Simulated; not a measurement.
# Hf2Ga2Te2, r2SCAN: a self-consistent calculation at fixed positions

Program: an electronic-structure code (development build), plane waves with its own PAW datasets. The cell is a known structure type with other elements put in, then strained and with its atoms displaced. It was generated, and needn't be a real material.

## Input

Lengths are in Å, energies in eV and positions fractional. Keys for the starting density, mixing and convergence are left out.

```yaml
crystal:
  lattice:
    - [3.652103, 0.062238, 0.064878]
    - [0.062238, 3.742817, -0.067233]
    - [0.172007, -0.17825, 10.025183]
  atoms:
    - { symbol: Hf, position: [0.962881, 0.493382, 0.21014] }
    - { symbol: Hf, position: [0.485434, 0.004443, 0.774631] }
    - { symbol: Ga, position: [0.008359, 0.01147, 0.988798] }
    - { symbol: Ga, position: [0.499009, 0.520663, 0.002629] }
    - { symbol: Te, position: [0.044196, 0.499357, 0.645673] }
    - { symbol: Te, position: [0.474914, 0.984724, 0.361729] }
kpoints:
  mp_grid: { grid: [5, 5, 2], shift: [0.0, 0.5, 0.5] }
magnetization:
  spin_polarized: false
scf:
  occupations: { method: fermi_dirac }
  lower_state_search: "off"
hamiltonian:
  pseudopotentials: { kind: paw }
  xc: r2scan
basis:
  ecutwfc: 500
```

## Result

- Free energy: -53039.5947 eV per cell, -8839.9325 eV per atom (its zero depends on the PAW datasets)
- Energy extrapolated to zero smearing: -53039.5456 eV per cell
- Valence electrons: 110
- k-points at the start of the run: 25
- Spin: not polarised

Electrons near each atom are the smooth valence density's integral over a sphere (radii in Å: Hf 1.40, Ga 1.40, Te 1.40). The spheres may overlap, only waves up to 11 Å⁻¹ are summed, and the values aren't ionic charges.

| Atom | Electrons |
|---|---|
| Hf 1 | 23.85 |
| Hf 2 | 23.92 |
| Ga 3 | 12.35 |
| Ga 4 | 12.34 |
| Te 5 | 14.30 |
| Te 6 | 14.22 |

Long-wave Fourier components of the smooth valence density, as its integral over the cell times exp(-iG·r), in electrons:

| h k l | d, Å | Re | Im |
|---|---|---|---|
| 0 0 1 | 10.015 | 16.0 | 1.59 |
| 0 0 2 | 5.008 | -23.4 | -2.39 |
| 0 1 0 | 3.739 | 0.03 | 0.26 |
| 1 0 0 | 3.649 | -0.75 | -2.64 |
| 0 1 -1 | 3.546 | -2.76 | -21.9 |
| 1 0 1 | 3.469 | 9.22 | -16.3 |
| 0 1 1 | 3.462 | -1.42 | 21.0 |
| 1 0 -1 | 3.390 | -4.84 | 22.2 |
| 0 0 3 | 3.338 | 16.1 | -2.83 |
| 0 1 -2 | 3.050 | 0.52 | -32.6 |
| 1 0 2 | 3.001 | 2.25 | -31.4 |
| 0 1 2 | 2.945 | -1.50 | 34.6 |
| 1 0 -2 | 2.900 | -0.63 | 27.4 |
| 1 1 0 | 2.658 | -30.4 | -7.29 |

This state isn't known to be the ground state.
